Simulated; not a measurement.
# CTb3In, PBE +U: a self-consistent calculation at fixed positions

Program: an electronic-structure code (development build), plane waves with its own PAW datasets. The cell is a known structure type with other elements put in, at an estimated volume. It was generated, and needn't be a real material.

## Input

Lengths are in Å, energies in eV and positions fractional. Keys for the starting density, mixing and convergence are left out.

```yaml
crystal:
  lattice:
    - [4.90125007, 0.0, 0.0]
    - [0.0, 4.90125007, 0.0]
    - [0.0, 0.0, 4.90125007]
  atoms:
    - { symbol: C, position: [0.5, 0.5, 0.5] }
    - { symbol: Tb, position: [0.5, 0.5, 0.0] }
    - { symbol: Tb, position: [0.0, 0.5, 0.5] }
    - { symbol: Tb, position: [0.5, 0.0, 0.5] }
    - { symbol: In, position: [0.0, 0.0, 0.0] }
kpoints:
  mp_grid: { grid: [4, 4, 4], shift: [0.0, 0.0, 0.0] }
magnetization:
  spin_polarized: true
scf:
  occupations: { method: fermi_dirac }
hamiltonian:
  pseudopotentials: { kind: paw }
  xc: pbe
  hubbard:
    projectors: all-electron-ortho-atomic
    sites: [{ species: Tb, l: f, u_eff: 5.85 }]
basis:
  ecutwfc: 420
```

## Result

- Free energy: -35681.2691 eV per cell, -7136.2538 eV per atom (its zero depends on the PAW datasets)
- Energy extrapolated to zero smearing: -35681.2336 eV per cell
- Valence electrons: 74
- k-points at the start of the run: 10
- Spin: collinear
- Total spin moment of the cell: about 18.4 μB

Electrons near each atom are the smooth valence density's integral over a sphere (radii in Å: C 1.06, Tb 1.40, In 1.40). The spheres may overlap, only waves up to 11 Å⁻¹ are summed, and the values aren't ionic charges. The spin moments are the program's own, from other spheres that don't overlap.

| Atom | Electrons | Spin moment, μB |
|---|---|---|
| C 1 | 3.76 | -0.15 |
| Tb 2 | 16.76 | 5.98 |
| Tb 3 | 16.76 | 5.98 |
| Tb 4 | 16.76 | 5.98 |
| In 5 | 11.52 | -0.04 |

Long-wave Fourier components of the smooth valence density, as its integral over the cell times exp(-iG·r), in electrons:

| h k l | d, Å | Re | Im |
|---|---|---|---|
| 0 0 1 | 4.901 | -8.24 | 0.00 |
| 0 1 0 | 4.901 | -8.24 | 0.00 |
| 1 0 0 | 4.901 | -8.24 | 0.00 |
| 0 1 1 | 3.466 | -1.27 | 0.00 |
| 0 1 -1 | 3.466 | -1.27 | 0.00 |
| 1 0 1 | 3.466 | -1.27 | 0.00 |
| 1 0 -1 | 3.466 | -1.27 | 0.00 |
| 1 1 0 | 3.466 | -1.27 | 0.00 |
| 1 -1 0 | 3.466 | -1.27 | 0.00 |
| 1 1 1 | 2.830 | 37.6 | 0.00 |
| 1 1 -1 | 2.830 | 37.6 | 0.00 |
| 1 -1 1 | 2.830 | 37.6 | 0.00 |
| 1 -1 -1 | 2.830 | 37.6 | 0.00 |
| 0 0 2 | 2.451 | 36.8 | 0.00 |

This state isn't known to be the ground state. An open f shell has many self-consistent states, and a run often ends in a higher one.
